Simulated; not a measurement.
# Ba3IrZr2O9, r2SCAN: a self-consistent calculation at fixed positions

Program: an electronic-structure code (development build), plane waves with its own PAW datasets. The cell is a known structure type with other elements put in, at an estimated volume. It was generated, and needn't be a real material.

## Input

Lengths are in Å, energies in eV and positions fractional. Keys for the starting density, mixing and convergence are left out.

```yaml
crystal:
  lattice:
    - [5.73738758, 0.0, 0.0]
    - [-2.86868884, 4.96872503, 0.0]
    - [0.0, 0.0, 7.05298929]
  atoms:
    - { symbol: Ba, position: [0.33333, 0.66667, 0.6635] }
    - { symbol: Ba, position: [0.66667, 0.33333, 0.3365] }
    - { symbol: Ba, position: [0.0, 0.0, 0.0] }
    - { symbol: Ir, position: [0.0, 0.0, 0.5] }
    - { symbol: Zr, position: [0.33333, 0.66667, 0.1774] }
    - { symbol: Zr, position: [0.66667, 0.33333, 0.8226] }
    - { symbol: O, position: [0.5, 0.0, 0.0] }
    - { symbol: O, position: [0.0, 0.5, 0.0] }
    - { symbol: O, position: [0.5, 0.5, 0.0] }
    - { symbol: O, position: [0.16954, 0.3391, 0.3257] }
    - { symbol: O, position: [0.6609, 0.83044, 0.3257] }
    - { symbol: O, position: [0.16956, 0.83046, 0.3257] }
    - { symbol: O, position: [0.3391, 0.16954, 0.6743] }
    - { symbol: O, position: [0.83044, 0.6609, 0.6743] }
    - { symbol: O, position: [0.83046, 0.16956, 0.6743] }
kpoints:
  mp_grid: { grid: [4, 4, 3], shift: [0.0, 0.0, 0.0] }
magnetization:
  spin_polarized: false
scf:
  occupations: { method: gaussian, width: 0.048 }
  lower_state_search: "off"
hamiltonian:
  pseudopotentials: { kind: paw }
  xc: r2scan
basis:
  ecutwfc: 500
```

## Result

- Free energy: -43369.3647 eV per cell, -2891.2910 eV per atom (its zero depends on the PAW datasets)
- Energy extrapolated to zero smearing: -43369.3588 eV per cell
- Valence electrons: 125
- k-points at the start of the run: 9
- Spin: not polarised

Electrons near each atom are the smooth valence density's integral over a sphere (radii in Å: Ba 1.40, Ir 1.40, Zr 1.40, O 0.95). The spheres may overlap, only waves up to 11 Å⁻¹ are summed, and the values aren't ionic charges.

| Atom | Electrons |
|---|---|
| Ba 1 | 7.41 |
| Ba 2 | 7.41 |
| Ba 3 | 7.42 |
| Ir 4 | 16.04 |
| Zr 5 | 11.06 |
| Zr 6 | 11.06 |
| O 7 | 5.80 |
| O 8 | 5.80 |
| O 9 | 5.80 |
| O 10 | 5.79 |
| O 11 | 5.79 |
| O 12 | 5.79 |
| O 13 | 5.79 |
| O 14 | 5.79 |
| O 15 | 5.79 |

Long-wave Fourier components of the smooth valence density, as its integral over the cell times exp(-iG·r), in electrons:

| h k l | d, Å | Re | Im |
|---|---|---|---|
| 0 0 1 | 7.053 | -4.74 | 0.00 |
| 0 1 0 | 4.969 | 3.98 | 0.00 |
| 1 0 0 | 4.969 | 3.98 | 0.00 |
| 1 -1 0 | 4.969 | 3.98 | 0.00 |
| 0 1 1 | 4.062 | -2.39 | 0.00 |
| 0 1 -1 | 4.062 | -27.5 | 0.00 |
| 1 0 1 | 4.062 | -27.5 | 0.00 |
| 1 0 -1 | 4.062 | -2.39 | 0.00 |
| 1 -1 1 | 4.062 | -2.39 | 0.00 |
| 1 -1 -1 | 4.062 | -27.5 | 0.00 |
| 0 0 2 | 3.526 | 0.88 | 0.00 |
| 0 1 2 | 2.876 | 16.8 | 0.00 |
| 0 1 -2 | 2.876 | 4.76 | 0.00 |
| 1 0 2 | 2.876 | 4.76 | 0.00 |

This state isn't known to be the ground state.
